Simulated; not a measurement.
# GaCo2V, PBE: a self-consistent calculation at fixed positions

Program: an electronic-structure code (development build), plane waves with its own PAW datasets. The cell is a known structure type with other elements put in, then strained and with its atoms displaced. It was generated, and needn't be a real material.

## Input

Lengths are in Å, energies in eV and positions fractional. Keys for the starting density, mixing and convergence are left out.

```yaml
crystal:
  lattice:
    - [-0.012858, 2.776818, 2.839841]
    - [2.909119, -0.02817, 2.855153]
    - [2.889769, 2.77278, -0.00882]
  atoms:
    - { symbol: Ga, position: [0.437375, 0.537528, 0.49778] }
    - { symbol: Co, position: [0.191044, 0.245147, 0.309392] }
    - { symbol: Co, position: [0.688922, 0.66838, 0.818676] }
    - { symbol: V, position: [0.000585, 0.917828, 0.958494] }
kpoints:
  mp_grid: { grid: [6, 5, 6], shift: [0.5, 0.5, 0.0] }
magnetization:
  spin_polarized: false
scf:
  occupations: { method: fermi_dirac }
  lower_state_search: "off"
hamiltonian:
  pseudopotentials: { kind: paw }
  xc: pbe
basis:
  ecutwfc: 420
```

## Result

- Free energy: -16947.6873 eV per cell, -4236.9218 eV per atom (its zero depends on the PAW datasets)
- Energy extrapolated to zero smearing: -16947.6172 eV per cell
- Valence electrons: 60
- k-points at the start of the run: 90
- Spin: not polarised

Electrons near each atom are the smooth valence density's integral over a sphere (radii in Å: Ga 1.40, Co 1.39, V 1.40). The spheres may overlap, only waves up to 11 Å⁻¹ are summed, and the values aren't ionic charges.

| Atom | Electrons |
|---|---|
| Ga 1 | 12.78 |
| Co 2 | 17.26 |
| Co 3 | 17.26 |
| V 4 | 12.86 |

Long-wave Fourier components of the smooth valence density, as the integral over the cell of the density times exp(-iG·r), in electrons:

| h k l | d, Å | Re | Im |
|---|---|---|---|
| 0 1 0 | 3.313 | -7.69 | 4.97 |
| 1 0 0 | 3.289 | -0.10 | -3.78 |
| 0 0 1 | 3.283 | -0.24 | 1.88 |
| 1 1 1 | 3.269 | 2.51 | 5.99 |
| 0 1 1 | 2.906 | -9.60 | 6.99 |
| 1 1 0 | 2.852 | -3.24 | -9.11 |
| 1 0 1 | 2.789 | -8.64 | 6.13 |
| 1 2 1 | 2.038 | 23.7 | 13.7 |
| 1 0 -1 | 2.033 | 25.8 | 14.7 |
| 1 -1 0 | 2.023 | 29.2 | 3.25 |
| 0 1 -1 | 2.002 | 26.6 | 11.2 |
| 1 1 2 | 2.001 | 28.2 | 3.21 |
| 2 1 1 | 1.985 | 24.9 | 18.4 |
| 0 2 1 | 1.750 | 3.00 | 8.35 |

This state isn't known to be the ground state. Spin polarisation was switched off, and a magnetic state may lie much lower.
